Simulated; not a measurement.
# Li2SbAu, PBE: a self-consistent calculation at fixed positions

Program: an electronic-structure code (development build), plane waves with its own PAW datasets. The cell is a known structure type with other elements put in, at an estimated volume, with no exact symmetry. It was generated, and needn't be a real material.

## Input

Lengths are in Å, energies in eV and positions fractional. Keys for the starting density, mixing and convergence are left out.

```yaml
crystal:
  lattice:
    - [-0.06454783, 3.34770303, 3.35987938]
    - [3.29725169, 0.00347881, 3.29185374]
    - [3.36917299, 3.35159869, -0.0684435]
  atoms:
    - { symbol: Li, position: [0.21686, 0.265191, 0.248258] }
    - { symbol: Li, position: [0.493367, 0.454689, 0.499708] }
    - { symbol: Sb, position: [0.055454, 0.985755, 0.954653] }
    - { symbol: Au, position: [0.746378, 0.737873, 0.731995] }
kpoints:
  mp_grid: { grid: [5, 5, 5], shift: [0.5, 0.5, 0.5] }
magnetization:
  spin_polarized: false
scf:
  occupations: { method: fermi_dirac }
  lower_state_search: "off"
hamiltonian:
  pseudopotentials: { kind: paw }
  xc: pbe
basis:
  ecutwfc: 420
```

## Result

- Free energy: -20045.2217 eV per cell, -5011.3054 eV per atom (its zero depends on the PAW datasets)
- Energy extrapolated to zero smearing: -20045.2170 eV per cell
- Valence electrons: 40
- k-points at the start of the run: 63
- Spin: not polarised

Electrons near each atom are the smooth valence density's integral over a sphere (radii in Å: Li 1.40, Sb 1.40, Au 1.40). The spheres may overlap, only waves up to 11 Å⁻¹ are summed, and the values aren't ionic charges.

| Atom | Electrons |
|---|---|
| Li 1 | 2.65 |
| Li 2 | 2.60 |
| Sb 3 | 13.15 |
| Au 4 | 17.83 |

Long-wave Fourier components of the smooth valence density, as the integral over the cell of the density times exp(-iG·r), in electrons:

| h k l | d, Å | Re | Im |
|---|---|---|---|
| 0 0 1 | 3.932 | 6.62 | 15.1 |
| 1 0 0 | 3.926 | 8.14 | 8.38 |
| 1 1 1 | 3.827 | 11.3 | -12.0 |
| 0 1 0 | 3.822 | 7.28 | 12.2 |
| 0 1 1 | 3.363 | -3.65 | 1.87 |
| 1 1 0 | 3.358 | -3.49 | -3.35 |
| 1 0 1 | 3.348 | -2.98 | -2.72 |
| 1 0 -1 | 2.426 | 18.4 | -4.67 |
| 1 1 2 | 2.375 | 18.4 | 5.79 |
| 0 1 -1 | 2.371 | 19.1 | -1.39 |
| 2 1 1 | 2.371 | 18.5 | 1.03 |
| 1 -1 0 | 2.370 | 18.5 | -3.35 |
| 1 2 1 | 2.330 | 18.2 | 4.28 |
| 0 1 2 | 2.051 | 5.57 | -2.22 |

This state isn't known to be the ground state.
